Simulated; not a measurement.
# Li6Br2O2, PBE: a self-consistent calculation at fixed positions

Program: an electronic-structure code (development build), plane waves with its own PAW datasets. The cell is strained, with displaced atoms. It was generated, and needn't be a real material.

## Input

Lengths are in Å, energies in eV and positions fractional. Keys for the starting density, mixing and convergence are left out.

```yaml
crystal:
  lattice:
    - [4.095797, -0.007082, -4.109118]
    - [0.051624, 4.003267, 0.058706]
    - [4.023621, 0.11033, 4.036942]
  atoms:
    - { symbol: Li, position: [0.260901, 0.996434, 0.247721] }
    - { symbol: Li, position: [0.748222, 0.000668, 0.749298] }
    - { symbol: Li, position: [0.998762, 0.486999, 0.995886] }
    - { symbol: Li, position: [0.494885, 0.492889, 0.4865] }
    - { symbol: Li, position: [0.243239, 0.000537, 0.74617] }
    - { symbol: Li, position: [0.757092, 0.002652, 0.248635] }
    - { symbol: Br, position: [0.00398, 0.492081, 0.486114] }
    - { symbol: Br, position: [0.501457, 0.495414, 0.985203] }
    - { symbol: O, position: [0.990733, 0.00522, 0.004042] }
    - { symbol: O, position: [0.494833, 0.981786, 0.498405] }
kpoints:
  mp_grid: { grid: [3, 5, 3], shift: [0.0, 0.5, 0.0] }
magnetization:
  spin_polarized: false
scf:
  occupations: { method: fermi_dirac }
  lower_state_search: "off"
hamiltonian:
  pseudopotentials: { kind: paw }
  xc: pbe
basis:
  ecutwfc: 420
```

## Result

- Free energy: -7941.2480 eV per cell, -794.1248 eV per atom (its zero depends on the PAW datasets)
- Energy extrapolated to zero smearing: -7941.2480 eV per cell
- Valence electrons: 44
- k-points at the start of the run: 23
- Spin: not polarised

Electrons near each atom are the smooth valence density's integral over a sphere (radii in Å: Li 1.40, Br 1.40, O 0.95). The spheres may overlap, only waves up to 11 Å⁻¹ are summed, and the values aren't ionic charges.

| Atom | Electrons |
|---|---|
| Li 1 | 3.03 |
| Li 2 | 2.99 |
| Li 3 | 3.09 |
| Li 4 | 3.07 |
| Li 5 | 2.95 |
| Li 6 | 3.06 |
| Br 7 | 6.14 |
| Br 8 | 6.14 |
| O 9 | 5.65 |
| O 10 | 5.65 |

Long-wave Fourier components of the smooth valence density, as its integral over the cell times exp(-iG·r), in electrons:

| h k l | d, Å | Re | Im |
|---|---|---|---|
| 0 0 1 | 5.696 | -0.01 | -0.32 |
| 1 0 -1 | 4.071 | 6.43 | 1.28 |
| 1 0 1 | 4.058 | 6.41 | 0.25 |
| 0 1 0 | 4.001 | 6.44 | -0.18 |
| 0 1 1 | 3.336 | 0.03 | -0.82 |
| 1 -1 0 | 3.297 | -0.05 | 1.12 |
| 1 1 0 | 3.290 | 0.14 | -0.64 |
| 0 1 -1 | 3.216 | 0.00 | -0.64 |
| 2 0 0 | 2.901 | 10.9 | 1.01 |
| 1 -1 -1 | 2.897 | 10.8 | -0.47 |
| 1 1 1 | 2.887 | 10.7 | 0.87 |
| 0 0 2 | 2.848 | 10.4 | 1.02 |
| 1 -1 1 | 2.813 | 10.3 | 0.30 |
| 1 1 -1 | 2.813 | 10.3 | 0.38 |

This state isn't known to be the ground state.
